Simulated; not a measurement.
# Sb4Pr2Pd2, r2SCAN: a self-consistent calculation at fixed positions

Program: an electronic-structure code (development build), plane waves with its own PAW datasets. The cell matches entry 1526712 of the Crystallography Open Database, at 1.043 times its volume per atom.

## Input

Lengths are in Å, energies in eV and positions fractional. Keys for the starting density, mixing and convergence are left out.

```yaml
crystal:
  lattice:
    - [4.538714, 0.0, 0.0]
    - [0.0, 4.538714, 0.0]
    - [0.0, 0.0, 9.955987]
  atoms:
    - { symbol: Sb, position: [0.75, 0.25, 0.5] }
    - { symbol: Sb, position: [0.25, 0.75, 0.5] }
    - { symbol: Sb, position: [0.25, 0.25, 0.6564] }
    - { symbol: Sb, position: [0.75, 0.75, 0.3436] }
    - { symbol: Pr, position: [0.25, 0.25, 0.2622] }
    - { symbol: Pr, position: [0.75, 0.75, 0.7378] }
    - { symbol: Pd, position: [0.75, 0.25, 0.0] }
    - { symbol: Pd, position: [0.25, 0.75, 0.0] }
kpoints:
  mp_grid: { grid: [4, 4, 2], shift: [0.5, 0.5, 0.0] }
magnetization:
  spin_polarized: false
scf:
  occupations: { method: gaussian, width: 0.2953 }
hamiltonian:
  pseudopotentials: { kind: paw }
  xc: r2scan
basis:
  ecutwfc: 500
```

## Result

- Free energy: -53859.7093 eV per cell, -6732.4637 eV per atom (its zero depends on the PAW datasets)
- Energy extrapolated to zero smearing: -53859.2676 eV per cell
- Valence electrons: 122
- k-points at the start of the run: 16 (the crystal's symmetry wasn't imposed)
- Spin: not polarised

Electrons near each atom are the smooth valence density's integral over a sphere (radii in Å: Sb 1.40, Pr 1.40, Pd 1.40). The spheres may overlap, only waves up to 11 Å⁻¹ are summed, and the values aren't ionic charges.

| Atom | Electrons |
|---|---|
| Sb 1 | 13.48 |
| Sb 2 | 13.48 |
| Sb 3 | 13.36 |
| Sb 4 | 13.36 |
| Pr 5 | 10.41 |
| Pr 6 | 10.41 |
| Pd 7 | 16.98 |
| Pd 8 | 16.98 |

Long-wave Fourier components of the smooth valence density, as its integral over the cell times exp(-iG·r), in electrons:

| h k l | d, Å | Re | Im |
|---|---|---|---|
| 0 0 1 | 9.956 | -11.2 | 0.00 |
| 0 0 2 | 4.978 | 27.4 | 0.00 |
| 0 1 1 | 4.130 | 2.51 | 0.00 |
| 0 1 -1 | 4.130 | -2.51 | 0.00 |
| 1 0 1 | 4.130 | 2.51 | 0.00 |
| 1 0 -1 | 4.130 | -2.51 | 0.00 |
| 0 1 2 | 3.354 | -15.6 | 0.00 |
| 0 1 -2 | 3.354 | 15.6 | 0.00 |
| 1 0 2 | 3.354 | -15.6 | 0.00 |
| 1 0 -2 | 3.354 | 15.6 | 0.00 |
| 0 0 3 | 3.319 | 28.0 | 0.00 |
| 1 1 0 | 3.209 | 12.4 | 0.00 |
| 1 -1 0 | 3.209 | -12.4 | 0.00 |
| 1 1 1 | 3.055 | 16.5 | 0.00 |

This state isn't known to be the ground state.
